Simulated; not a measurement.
# RbCrF6, r2SCAN with spin-orbit coupling: a self-consistent calculation at fixed positions

Program: an electronic-structure code (development build), plane waves with its own PAW datasets. The cell is a known structure type with other elements put in, at an estimated volume. It was generated, and needn't be a real material.

## Input

Lengths are in Å, energies in eV and positions fractional. Keys for the starting density, mixing and convergence are left out.

```yaml
crystal:
  lattice:
    - [2.760547, 4.781407, 0.0]
    - [-2.760547, 4.781407, 0.0]
    - [0.0, -3.187604, 5.039523]
  atoms:
    - { symbol: Rb, position: [0.5, 0.5, 0.5] }
    - { symbol: Cr, position: [0.0, 0.0, 0.0] }
    - { symbol: F, position: [0.22, 0.63, 0.775] }
    - { symbol: F, position: [0.925, 0.22, 0.775] }
    - { symbol: F, position: [0.63, 0.925, 0.775] }
    - { symbol: F, position: [0.78, 0.37, 0.225] }
    - { symbol: F, position: [0.075, 0.78, 0.225] }
    - { symbol: F, position: [0.37, 0.075, 0.225] }
kpoints:
  mp_grid: { grid: [4, 4, 4], shift: [0.0, 0.0, 0.5] }
magnetization:
  noncollinear: true
  spin_orbit: true
scf:
  occupations: { method: fermi_dirac, width: 0.011 }
hamiltonian:
  pseudopotentials: { kind: paw_fr }
  xc: r2scan
basis:
  ecutwfc: 500
```

## Result

- Free energy: -11513.2513 eV per cell, -1439.1564 eV per atom (its zero depends on the PAW datasets)
- Energy extrapolated to zero smearing: -11513.2456 eV per cell
- Valence electrons: 65
- k-points at the start of the run: 64 (the crystal's symmetry wasn't imposed)
- Spin: spinor wavefunctions, with every site's spin moment under 0.01 μB

Electrons near each atom are the smooth valence density's integral over a sphere (radii in Å: Rb 1.40, Cr 1.40, F 0.96). The spheres may overlap, only waves up to 11 Å⁻¹ are summed, and the values aren't ionic charges.

| Atom | Electrons |
|---|---|
| Rb 1 | 7.63 |
| Cr 2 | 13.42 |
| F 3 | 6.62 |
| F 4 | 6.62 |
| F 5 | 6.62 |
| F 6 | 6.62 |
| F 7 | 6.62 |
| F 8 | 6.62 |

Long-wave Fourier components of the smooth valence density, as its integral over the cell times exp(-iG·r), in electrons:

| h k l | d, Å | Re | Im |
|---|---|---|---|
| 0 0 1 | 5.040 | 10.9 | 0.00 |
| 0 1 0 | 4.559 | 9.79 | 0.00 |
| 1 0 0 | 4.559 | 9.79 | 0.00 |
| 1 1 -1 | 4.559 | 9.79 | 0.00 |
| 1 1 0 | 4.041 | 19.3 | 0.00 |
| 0 1 -1 | 4.041 | 19.3 | 0.00 |
| 1 0 -1 | 4.041 | 19.3 | 0.00 |
| 0 1 1 | 2.965 | 11.6 | 0.00 |
| 1 0 1 | 2.965 | 11.6 | 0.00 |
| 1 1 -2 | 2.965 | 11.6 | 0.00 |
| 1 -1 0 | 2.760 | -2.24 | 0.00 |
| 1 2 -1 | 2.760 | -2.24 | 0.00 |
| 2 1 -1 | 2.760 | -2.24 | 0.00 |
| 1 1 1 | 2.556 | 1.62 | 0.00 |

A later search on this cell and these settings reached a state 89 meV per atom lower, so the state above isn't the ground state.
